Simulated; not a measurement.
# Rb2Br6WInNSc3, a composed functional: a self-consistent calculation at fixed positions

Program: an electronic-structure code (development build), plane waves with its own PAW datasets. The cell is a stack of two films. It was generated, and needn't be a real material.

## Input

Lengths are in Å, energies in eV and positions fractional. Keys for the starting density, mixing and convergence are left out.

```yaml
crystal:
  lattice:
    - [6.95611, -0.143475, 0.02345]
    - [-3.602308, 6.036368, 0.056214]
    - [0.032141, 0.107522, 9.39178]
  atoms:
    - { symbol: Rb, position: [0.674047, 0.339824, 0.195288] }
    - { symbol: Rb, position: [0.052583, 0.035336, 0.575617] }
    - { symbol: Br, position: [0.467025, 0.031634, 0.569343] }
    - { symbol: Br, position: [0.969414, 0.508703, 0.603744] }
    - { symbol: Br, position: [0.170412, 0.323467, 0.195386] }
    - { symbol: Br, position: [0.658017, 0.881884, 0.182096] }
    - { symbol: Br, position: [0.541178, 0.54119, 0.542262] }
    - { symbol: Br, position: [0.210832, 0.872401, 0.246576] }
    - { symbol: W, position: [0.380158, 0.744461, 0.376827] }
    - { symbol: In, position: [0.573691, 0.522632, 0.928984] }
    - { symbol: "N", position: [0.904587, 0.172985, 0.818604] }
    - { symbol: Sc, position: [0.072942, 0.488577, 0.936928] }
    - { symbol: Sc, position: [0.067333, 0.984472, 0.923927] }
    - { symbol: Sc, position: [0.601372, 0.02381, 0.94691] }
kpoints:
  mp_grid: { grid: [3, 3, 2], shift: [0.5, 0.0, 0.5] }
magnetization:
  spin_polarized: false
scf:
  occupations: { method: fermi_dirac }
  lower_state_search: "off"
hamiltonian:
  pseudopotentials: { kind: paw }
  xc: { exchange: r2scan, correlation: pbe }
basis:
  ecutwfc: 500
```

## Result

- Free energy: -46128.2931 eV per cell, -3294.8781 eV per atom (its zero depends on the PAW datasets)
- Energy extrapolated to zero smearing: -46128.1520 eV per cell
- Valence electrons: 125
- k-points at the start of the run: 9
- Spin: not polarised

Electrons near each atom are the smooth valence density's integral over a sphere (radii in Å: Rb 1.40, Br 1.40, W 1.40, In 1.40, N 1.02, Sc 1.40). The spheres may overlap, only waves up to 11 Å⁻¹ are summed, and the values aren't ionic charges.

| Atom | Electrons |
|---|---|
| Rb 1 | 7.54 |
| Rb 2 | 7.51 |
| Br 3 | 6.19 |
| Br 4 | 6.08 |
| Br 5 | 6.14 |
| Br 6 | 6.36 |
| Br 7 | 6.13 |
| Br 8 | 6.47 |
| W 9 | 12.47 |
| In 10 | 11.36 |
| N 11 | 4.69 |
| Sc 12 | 9.31 |
| Sc 13 | 9.22 |
| Sc 14 | 9.51 |

Long-wave Fourier components of the smooth valence density, as its integral over the cell times exp(-iG·r), in electrons:

| h k l | d, Å | Re | Im |
|---|---|---|---|
| 0 0 1 | 9.390 | 14.9 | -1.07 |
| 1 -1 0 | 6.117 | -6.32 | 9.27 |
| 0 1 0 | 5.960 | 2.80 | 3.79 |
| 1 0 0 | 5.899 | -6.36 | -2.99 |
| 1 -1 -1 | 5.137 | 1.37 | -6.27 |
| 1 -1 1 | 5.113 | 7.05 | 10.5 |
| 0 1 1 | 5.085 | 6.70 | -10.3 |
| 1 0 1 | 5.036 | -2.78 | 25.1 |
| 0 1 -1 | 4.980 | -10.7 | -10.3 |
| 1 0 -1 | 4.956 | 12.1 | -1.85 |
| 0 0 2 | 4.695 | 16.9 | 12.6 |
| 1 -1 -2 | 3.734 | 14.7 | 1.61 |
| 0 1 2 | 3.730 | -12.5 | 2.60 |
| 1 -1 2 | 3.715 | -5.21 | -4.10 |

This state isn't known to be the ground state.
